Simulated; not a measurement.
# S4Pd2O10, a composed functional: a self-consistent calculation at fixed positions

Program: an electronic-structure code (development build), plane waves with its own PAW datasets. The cell is a known structure type with other elements put in, then strained and with its atoms displaced. It was generated, and needn't be a real material.

## Input

Lengths are in Å, energies in eV and positions fractional. Keys for the starting density, mixing and convergence are left out.

```yaml
crystal:
  lattice:
    - [0.121094, 5.340348, 0.112298]
    - [5.785513, -2.537106, -0.142865]
    - [2.21859, -0.090344, -6.756859]
  atoms:
    - { symbol: S, position: [0.450555, 0.694119, 0.305172] }
    - { symbol: S, position: [0.710819, 0.259384, 0.165225] }
    - { symbol: S, position: [0.58122, 0.271458, 0.698217] }
    - { symbol: S, position: [0.262501, 0.699549, 0.814959] }
    - { symbol: Pd, position: [0.013045, 0.993658, 0.507076] }
    - { symbol: Pd, position: [0.986182, 0.995569, 0.012743] }
    - { symbol: O, position: [0.658724, 0.738392, 0.516354] }
    - { symbol: O, position: [0.915628, 0.256354, 0.008029] }
    - { symbol: O, position: [0.329347, 0.262168, 0.49167] }
    - { symbol: O, position: [0.104975, 0.729172, 0.029812] }
    - { symbol: O, position: [0.443222, 0.015045, 0.221029] }
    - { symbol: O, position: [0.565859, 0.019465, 0.751835] }
    - { symbol: O, position: [0.658882, 0.745238, 0.148323] }
    - { symbol: O, position: [0.919529, 0.2626, 0.351682] }
    - { symbol: O, position: [0.35227, 0.214531, 0.87944] }
    - { symbol: O, position: [0.059963, 0.720023, 0.624107] }
kpoints:
  mp_grid: { grid: [4, 3, 3], shift: [0.5, 0.0, 0.0] }
magnetization:
  spin_polarized: false
scf:
  occupations: { method: fermi_dirac }
  lower_state_search: "off"
hamiltonian:
  pseudopotentials: { kind: paw }
  xc: { exchange: { pbe: 0.33, rpw86: 0.67 }, correlation: pbe }
basis:
  ecutwfc: 420
```

## Result

- Free energy: -23345.4376 eV per cell, -1459.0899 eV per atom (its zero depends on the PAW datasets)
- Energy extrapolated to zero smearing: -23345.4135 eV per cell
- Valence electrons: 120
- k-points at the start of the run: 18
- Spin: not polarised

Electrons near each atom are the smooth valence density's integral over a sphere (radii in Å: S 1.32, Pd 1.40, O 0.95). The spheres may overlap, only waves up to 11 Å⁻¹ are summed, and the values aren't ionic charges.

| Atom | Electrons |
|---|---|
| S 1 | 6.42 |
| S 2 | 6.93 |
| S 3 | 6.76 |
| S 4 | 5.50 |
| Pd 5 | 18.27 |
| Pd 6 | 18.07 |
| O 7 | 5.60 |
| O 8 | 5.90 |
| O 9 | 5.61 |
| O 10 | 5.57 |
| O 11 | 5.77 |
| O 12 | 5.90 |
| O 13 | 6.00 |
| O 14 | 5.70 |
| O 15 | 5.77 |
| O 16 | 5.75 |

Long-wave Fourier components of the smooth valence density, as its integral over the cell times exp(-iG·r), in electrons:

| h k l | d, Å | Re | Im |
|---|---|---|---|
| 0 0 1 | 6.719 | 2.18 | -2.46 |
| 0 1 0 | 5.521 | 35.8 | -0.71 |
| 0 1 1 | 5.176 | 2.96 | -2.01 |
| 1 0 0 | 4.912 | 18.1 | 1.02 |
| 1 -1 0 | 4.699 | 16.0 | -1.41 |
| 1 -1 -1 | 4.217 | -21.5 | 3.67 |
| 1 0 1 | 4.183 | 12.5 | 0.26 |
| 1 0 -1 | 3.779 | -3.63 | 2.33 |
| 0 1 -1 | 3.711 | 2.20 | -1.97 |
| 1 -1 1 | 3.566 | 0.49 | -0.36 |
| 0 1 2 | 3.407 | 29.5 | -2.57 |
| 0 0 2 | 3.359 | 24.1 | -7.54 |
| 1 1 1 | 3.142 | -11.0 | 0.04 |
| 1 1 0 | 3.112 | 15.2 | 2.29 |

This state isn't known to be the ground state.
